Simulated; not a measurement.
# Er4Ge4Ce2, r2SCAN: a self-consistent calculation at fixed positions

Program: an electronic-structure code (development build), plane waves with its own PAW datasets. The cell is disordered. It was generated, and needn't be a real material.

## Input

Lengths are in Å, energies in eV and positions fractional. Keys for the starting density, mixing and convergence are left out.

```yaml
crystal:
  lattice:
    - [5.581559, 0.574951, 0.876906]
    - [0.194844, 7.351231, -0.006227]
    - [-1.22954, -0.567196, 6.059177]
  atoms:
    - { symbol: Er, position: [0.823217, 0.950407, 0.178962] }
    - { symbol: Er, position: [0.427984, 0.403551, 0.383616] }
    - { symbol: Ge, position: [0.598359, 0.321022, 0.96317] }
    - { symbol: Ge, position: [0.701001, 0.83719, 0.715492] }
    - { symbol: Ce, position: [0.297389, 0.04657, 0.989822] }
    - { symbol: Ce, position: [0.918994, 0.224644, 0.614106] }
    - { symbol: Ge, position: [0.144129, 0.52246, 0.837761] }
    - { symbol: Ge, position: [0.472331, 0.040747, 0.48239] }
    - { symbol: Er, position: [0.161872, 0.791866, 0.555975] }
    - { symbol: Er, position: [0.9017, 0.520844, 0.217907] }
kpoints:
  mp_grid: { grid: [3, 3, 3], shift: [0.5, 0.0, 0.5] }
magnetization:
  spin_polarized: false
scf:
  occupations: { method: gaussian, width: 0.1112 }
  lower_state_search: standard
hamiltonian:
  pseudopotentials: { kind: paw }
  xc: r2scan
basis:
  ecutwfc: 500
```

## Result

- Free energy: -78777.5878 eV per cell, -7877.7588 eV per atom (its zero depends on the PAW datasets)
- Energy extrapolated to zero smearing: -78777.3607 eV per cell
- Valence electrons: 168
- k-points at the start of the run: 14
- Spin: not polarised

Electrons near each atom are the smooth valence density's integral over a sphere (radii in Å: Er 1.40, Ge 1.40, Ce 1.40). The spheres may overlap, only waves up to 11 Å⁻¹ are summed, and the values aren't ionic charges.

| Atom | Electrons |
|---|---|
| Er 1 | 20.15 |
| Er 2 | 20.11 |
| Ge 3 | 13.06 |
| Ge 4 | 12.99 |
| Ce 5 | 9.43 |
| Ce 6 | 9.43 |
| Ge 7 | 12.89 |
| Ge 8 | 13.20 |
| Er 9 | 20.20 |
| Er 10 | 20.14 |

Long-wave Fourier components of the smooth valence density, as its integral over the cell times exp(-iG·r), in electrons:

| h k l | d, Å | Re | Im |
|---|---|---|---|
| 0 1 0 | 7.264 | -0.11 | 1.91 |
| 0 0 1 | 6.174 | -14.6 | -11.6 |
| 1 0 0 | 5.628 | 3.58 | 6.55 |
| 0 1 -1 | 4.932 | 2.79 | -19.8 |
| 1 1 0 | 4.739 | -5.48 | 37.6 |
| 0 1 1 | 4.505 | -16.7 | -2.69 |
| 1 0 -1 | 4.248 | -8.44 | 21.8 |
| 1 -1 0 | 4.206 | -11.1 | -14.6 |
| 1 0 1 | 4.076 | 26.0 | 18.6 |
| 1 1 -1 | 3.944 | -17.4 | -5.63 |
| 0 2 0 | 3.632 | 27.8 | 33.0 |
| 1 1 1 | 3.599 | -2.28 | 0.32 |
| 1 -1 1 | 3.512 | -8.62 | -10.9 |
| 1 -1 -1 | 3.441 | 17.7 | 15.2 |

This state isn't known to be the ground state.
